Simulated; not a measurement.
# In2S4Hg2, r2SCAN: a self-consistent calculation at fixed positions

Program: an electronic-structure code (development build), plane waves with its own PAW datasets. The cell is a known structure type with other elements put in, at an estimated volume, with no exact symmetry. It was generated, and needn't be a real material.

## Input

Lengths are in Å, energies in eV and positions fractional. Keys for the starting density, mixing and convergence are left out.

```yaml
crystal:
  lattice:
    - [-3.81490155, 3.8201208, 3.2494555]
    - [3.80597461, -3.82313998, 3.24248331]
    - [3.81960145, 3.82783988, -3.25301777]
  atoms:
    - { symbol: In, position: [0.749402, 0.252076, 0.492117] }
    - { symbol: In, position: [0.243276, 0.743887, 0.503479] }
    - { symbol: S, position: [0.677429, 0.182253, 0.852183] }
    - { symbol: S, position: [0.177113, 0.319871, 0.504644] }
    - { symbol: S, position: [0.330614, 0.838801, 0.163924] }
    - { symbol: S, position: [0.820346, 0.669587, 0.484176] }
    - { symbol: Hg, position: [0.250261, 0.244836, 0.992362] }
    - { symbol: Hg, position: [0.742518, 0.750861, 0.999982] }
kpoints:
  mp_grid: { grid: [4, 4, 4], shift: [0.0, 0.0, 0.0] }
magnetization:
  spin_polarized: false
scf:
  occupations: { method: fermi_dirac }
  lower_state_search: "off"
hamiltonian:
  pseudopotentials: { kind: paw }
  xc: r2scan
basis:
  ecutwfc: 500
```

## Result

- Free energy: -42504.7794 eV per cell, -5313.0974 eV per atom (its zero depends on the PAW datasets)
- Energy extrapolated to zero smearing: -42504.7123 eV per cell
- Valence electrons: 90
- k-points at the start of the run: 36
- Spin: not polarised

Electrons near each atom are the smooth valence density's integral over a sphere (radii in Å: In 1.40, S 1.32, Hg 1.40). The spheres may overlap, only waves up to 11 Å⁻¹ are summed, and the values aren't ionic charges.

| Atom | Electrons |
|---|---|
| In 1 | 11.54 |
| In 2 | 11.51 |
| S 3 | 5.23 |
| S 4 | 5.26 |
| S 5 | 5.30 |
| S 6 | 5.30 |
| Hg 7 | 18.40 |
| Hg 8 | 18.40 |

Long-wave Fourier components of the smooth valence density, as its integral over the cell times exp(-iG·r), in electrons:

| h k l | d, Å | Re | Im |
|---|---|---|---|
| 0 0 1 | 5.403 | 8.81 | -0.07 |
| 1 -1 0 | 5.397 | 9.20 | -0.43 |
| 0 1 -1 | 4.952 | 0.44 | 0.06 |
| 1 0 -1 | 4.950 | -2.83 | 0.21 |
| 1 0 0 | 4.947 | -0.66 | 0.13 |
| 0 1 0 | 4.936 | 0.26 | -0.41 |
| 1 -1 1 | 3.824 | 38.5 | 1.43 |
| 1 -1 -1 | 3.813 | 39.4 | -0.62 |
| 1 1 -1 | 3.246 | -30.5 | -0.88 |
| 0 1 -2 | 3.028 | -9.39 | -0.07 |
| 1 0 -2 | 3.025 | 7.82 | 0.27 |
| 2 -1 0 | 3.024 | 5.85 | -0.11 |
| 1 0 1 | 3.023 | -7.13 | 0.33 |
| 1 -2 1 | 3.023 | 7.65 | 0.03 |

This state isn't known to be the ground state.
